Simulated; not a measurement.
# YRu2Si2, PBE: a self-consistent calculation at fixed positions

Program: an electronic-structure code (development build), plane waves with its own PAW datasets. The cell is strained, with displaced atoms. It was generated, and needn't be a real material.

## Input

Lengths are in Å, energies in eV and positions fractional. Keys for the starting density, mixing and convergence are left out.

```yaml
crystal:
  lattice:
    - [-0.054679, 3.895514, -0.006804]
    - [4.16936, -0.054679, -0.060858]
    - [2.127174, 1.928225, -4.82203]
  atoms:
    - { symbol: "Y", position: [0.075223, 0.097868, 0.996652] }
    - { symbol: Ru, position: [0.703817, 0.320192, 0.523731] }
    - { symbol: Ru, position: [0.321506, 0.810236, 0.47744] }
    - { symbol: Si, position: [0.385817, 0.407162, 0.256877] }
    - { symbol: Si, position: [0.602464, 0.608976, 0.733815] }
kpoints:
  mp_grid: { grid: [5, 5, 4], shift: [0.0, 0.0, 0.5] }
magnetization:
  spin_polarized: false
scf:
  occupations: { method: fermi_dirac }
  lower_state_search: "off"
hamiltonian:
  pseudopotentials: { kind: paw }
  xc: pbe
basis:
  ecutwfc: 420
```

## Result

- Free energy: -16877.7902 eV per cell, -3375.5580 eV per atom (its zero depends on the PAW datasets)
- Energy extrapolated to zero smearing: -16877.7464 eV per cell
- Valence electrons: 51
- k-points at the start of the run: 50
- Spin: not polarised

Electrons near each atom are the smooth valence density's integral over a sphere (radii in Å: Y 1.40, Ru 1.40, Si 1.40). The spheres may overlap, only waves up to 11 Å⁻¹ are summed, and the values aren't ionic charges.

| Atom | Electrons |
|---|---|
| Y 1 | 9.10 |
| Ru 2 | 15.97 |
| Ru 3 | 15.83 |
| Si 4 | 4.25 |
| Si 5 | 5.27 |

Long-wave Fourier components of the smooth valence density, as its integral over the cell times exp(-iG·r), in electrons:

| h k l | d, Å | Re | Im |
|---|---|---|---|
| 0 0 1 | 4.787 | -18.3 | 0.28 |
| 0 1 1 | 3.862 | 7.43 | -5.48 |
| 0 1 0 | 3.780 | 1.78 | -3.43 |
| 1 0 1 | 3.612 | 8.85 | -3.41 |
| 1 0 0 | 3.602 | -5.14 | -2.39 |
| 1 -1 0 | 2.885 | -9.29 | -4.76 |
| 1 1 1 | 2.807 | -11.7 | 4.39 |
| 0 1 2 | 2.570 | 0.01 | -0.15 |
| 0 1 -1 | 2.498 | 2.45 | -1.76 |
| 1 -1 -1 | 2.490 | 16.7 | 4.98 |
| 1 0 2 | 2.473 | 3.39 | -1.45 |
| 1 0 -1 | 2.463 | 12.0 | -2.48 |
| 1 -1 1 | 2.452 | 18.1 | 5.52 |
| 1 1 2 | 2.446 | 15.1 | -10.9 |

This state isn't known to be the ground state.
